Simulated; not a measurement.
# MnBi2Te4, PBE: a self-consistent calculation at fixed positions

Program: an electronic-structure code (development build), plane waves with its own PAW datasets. The cell is strained, with displaced atoms. It was generated, and needn't be a real material.

## Input

Lengths are in Å, energies in eV and positions fractional. Keys for the starting density, mixing and convergence are left out.

```yaml
crystal:
  lattice:
    - [2.121661, 3.686561, 0.013906]
    - [-2.159814, 3.708588, 0.005215]
    - [0.040066, -2.430311, 13.540259]
  atoms:
    - { symbol: Mn, position: [0.000471, 0.006598, 0.001029] }
    - { symbol: Bi, position: [0.434302, 0.404594, 0.274726] }
    - { symbol: Bi, position: [0.576305, 0.585627, 0.726232] }
    - { symbol: Te, position: [0.149042, 0.124063, 0.401358] }
    - { symbol: Te, position: [0.863318, 0.863238, 0.600634] }
    - { symbol: Te, position: [0.291514, 0.281708, 0.883171] }
    - { symbol: Te, position: [0.704375, 0.714395, 0.118519] }
kpoints:
  mp_grid: { grid: [5, 5, 2], shift: [0.0, 0.0, 0.0] }
magnetization:
  spin_polarized: false
scf:
  occupations: { method: fermi_dirac, width: 0.0639 }
  lower_state_search: "off"
hamiltonian:
  pseudopotentials: { kind: paw }
  xc: pbe
basis:
  ecutwfc: 420
```

## Result

- Free energy: -56610.5415 eV per cell, -8087.2202 eV per atom (its zero depends on the PAW datasets)
- Energy extrapolated to zero smearing: -56610.4608 eV per cell
- Valence electrons: 109
- k-points at the start of the run: 26
- Spin: not polarised

Electrons near each atom are the smooth valence density's integral over a sphere (radii in Å: Mn 1.40, Bi 1.40, Te 1.40). The spheres may overlap, only waves up to 11 Å⁻¹ are summed, and the values aren't ionic charges.

| Atom | Electrons |
|---|---|
| Mn 1 | 14.00 |
| Bi 2 | 12.72 |
| Bi 3 | 12.72 |
| Te 4 | 14.07 |
| Te 5 | 14.08 |
| Te 6 | 14.06 |
| Te 7 | 14.06 |

Long-wave Fourier components of the smooth valence density, as its integral over the cell times exp(-iG·r), in electrons:

| h k l | d, Å | Re | Im |
|---|---|---|---|
| 0 0 1 | 13.546 | 8.13 | -0.05 |
| 0 0 2 | 6.773 | 0.75 | -0.17 |
| 0 0 3 | 4.516 | 14.7 | -0.23 |
| 0 1 0 | 3.706 | 5.99 | -0.43 |
| 1 1 -1 | 3.680 | 2.04 | -0.57 |
| 1 0 0 | 3.676 | 2.26 | -0.08 |
| 0 1 -1 | 3.662 | 3.47 | -0.43 |
| 1 1 0 | 3.641 | -1.01 | -1.03 |
| 1 0 -1 | 3.625 | 2.59 | -0.58 |
| 0 1 1 | 3.494 | -6.14 | -1.37 |
| 1 0 1 | 3.474 | -4.81 | 1.07 |
| 1 1 -2 | 3.469 | -5.98 | -0.37 |
| 0 0 4 | 3.387 | -11.4 | 0.39 |
| 0 1 -2 | 3.385 | -8.05 | -0.90 |

This state isn't known to be the ground state.
